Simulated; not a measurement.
# Na2O2Cu, a composed functional: a self-consistent calculation at fixed positions

Program: an electronic-structure code (development build), plane waves with its own PAW datasets. The cell is a slab in vacuum. It was generated, and needn't be a real material.

## Input

Lengths are in Å, energies in eV and positions fractional. Keys for the starting density, mixing and convergence are left out.

```yaml
crystal:
  lattice:
    - [4.389683, 0.0, 0.0]
    - [2.152188, 4.928294, 0.0]
    - [0.0, 0.0, 19.04160958]
  atoms:
    - { symbol: Na, position: [0.285594, 0.467207, 0.49520802] }
    - { symbol: Na, position: [0.606263, 0.797285, 0.55003255] }
    - { symbol: O, position: [0.804797, 0.381022, 0.49977884] }
    - { symbol: O, position: [0.057645, 0.874855, 0.55360917] }
    - { symbol: Cu, position: [0.993058, 0.025275, 0.44639084] }
kpoints:
  mp_grid: { grid: [5, 4, 1], shift: [0.5, 0.0, 0.0] }
magnetization:
  spin_polarized: false
scf:
  occupations: { method: fermi_dirac }
  lower_state_search: "off"
hamiltonian:
  pseudopotentials: { kind: paw }
  xc: { exchange: pbe, correlation: pbe }
efield:
  axis: 3
  dipole_correction: true
basis:
  ecutwfc: 420
```

## Result

- Free energy: -10729.1855 eV per cell, -2145.8371 eV per atom (its zero depends on the PAW datasets)
- Energy extrapolated to zero smearing: -10729.1106 eV per cell
- Valence electrons: 49
- k-points at the start of the run: 11
- Spin: not polarised

Electrons near each atom are the smooth valence density's integral over a sphere (radii in Å: Na 1.40, O 0.95, Cu 1.40). The spheres may overlap, only waves up to 11 Å⁻¹ are summed, and the values aren't ionic charges.

| Atom | Electrons |
|---|---|
| Na 1 | 8.50 |
| Na 2 | 8.47 |
| O 3 | 5.47 |
| O 4 | 5.43 |
| Cu 5 | 18.19 |

Long-wave Fourier components of the smooth valence density, as its integral over the cell times exp(-iG·r), in electrons:

| h k l | d, Å | Re | Im |
|---|---|---|---|
| 0 0 1 | 19.042 | -46.8 | -1.72 |
| 0 0 2 | 9.521 | 40.5 | 3.18 |
| 0 0 3 | 6.347 | -31.3 | -4.18 |
| 0 1 0 | 4.928 | 11.2 | 3.28 |
| 0 1 1 | 4.771 | -14.3 | -6.05 |
| 0 1 -1 | 4.771 | -5.35 | 0.36 |
| 0 0 4 | 4.760 | 20.6 | 4.64 |
| 0 1 2 | 4.377 | 14.4 | 7.53 |
| 0 1 -2 | 4.377 | -2.25 | -4.32 |
| 1 0 0 | 4.023 | 15.4 | 1.23 |
| 1 1 0 | 3.997 | 16.9 | -1.41 |
| 1 0 1 | 3.936 | -15.1 | -6.39 |
| 1 0 -1 | 3.936 | -13.7 | 4.28 |
| 1 1 1 | 3.912 | -15.8 | -4.27 |

This state isn't known to be the ground state.
